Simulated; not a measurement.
# Bi3Cs, r2SCAN: a self-consistent calculation at fixed positions

Program: an electronic-structure code (development build), plane waves with its own PAW datasets. The cell is a crystal's, with a point defect. It was generated, and needn't be a real material.

## Input

Lengths are in Å, energies in eV and positions fractional. Keys for the starting density, mixing and convergence are left out.

```yaml
crystal:
  lattice:
    - [3.418832, 3.174412, 0.003813]
    - [3.538547, -3.305132, 0.030779]
    - [2.368151, -0.0178, -6.411666]
  atoms:
    - { symbol: Bi, position: [0.249508, 0.270136, 0.443088] }
    - { symbol: Bi, position: [0.194164, 0.254953, 0.955642] }
    - { symbol: Cs, position: [0.794761, 0.729708, 0.053699] }
    - { symbol: Bi, position: [0.721101, 0.773702, 0.551234] }
kpoints:
  mp_grid: { grid: [4, 4, 3], shift: [0.0, 0.0, 0.0] }
magnetization:
  spin_polarized: false
scf:
  occupations: { method: fermi_dirac }
  lower_state_search: "off"
hamiltonian:
  pseudopotentials: { kind: paw }
  xc: r2scan
basis:
  ecutwfc: 500
```

## Result

- Free energy: -42917.2134 eV per cell, -10729.3034 eV per atom (its zero depends on the PAW datasets)
- Energy extrapolated to zero smearing: -42917.1497 eV per cell
- Valence electrons: 54
- k-points at the start of the run: 26
- Spin: not polarised

Electrons near each atom are the smooth valence density's integral over a sphere (radii in Å: Bi 1.40, Cs 1.40). The spheres may overlap, only waves up to 11 Å⁻¹ are summed, and the values aren't ionic charges.

| Atom | Electrons |
|---|---|
| Bi 1 | 12.75 |
| Bi 2 | 12.87 |
| Cs 3 | 6.81 |
| Bi 4 | 12.75 |

Long-wave Fourier components of the smooth valence density, as its integral over the cell times exp(-iG·r), in electrons:

| h k l | d, Å | Re | Im |
|---|---|---|---|
| 0 0 1 | 6.423 | -5.29 | 0.86 |
| 0 1 0 | 4.689 | -0.78 | -5.82 |
| 1 0 0 | 4.515 | 3.26 | -5.37 |
| 0 1 1 | 4.311 | -3.62 | -4.57 |
| 1 0 1 | 4.203 | 3.86 | -5.05 |
| 1 1 1 | 3.423 | 6.57 | -3.73 |
| 0 1 -1 | 3.418 | 1.28 | -6.11 |
| 1 0 -1 | 3.334 | 7.67 | -4.62 |
| 1 1 0 | 3.268 | -28.7 | -1.43 |
| 1 -1 0 | 3.238 | 27.5 | 5.72 |
| 0 0 2 | 3.212 | 23.0 | 2.91 |
| 0 1 2 | 3.006 | 15.5 | -5.42 |
| 1 0 2 | 2.980 | 17.2 | -2.07 |
| 1 -1 1 | 2.901 | -6.29 | -0.83 |

This state isn't known to be the ground state.
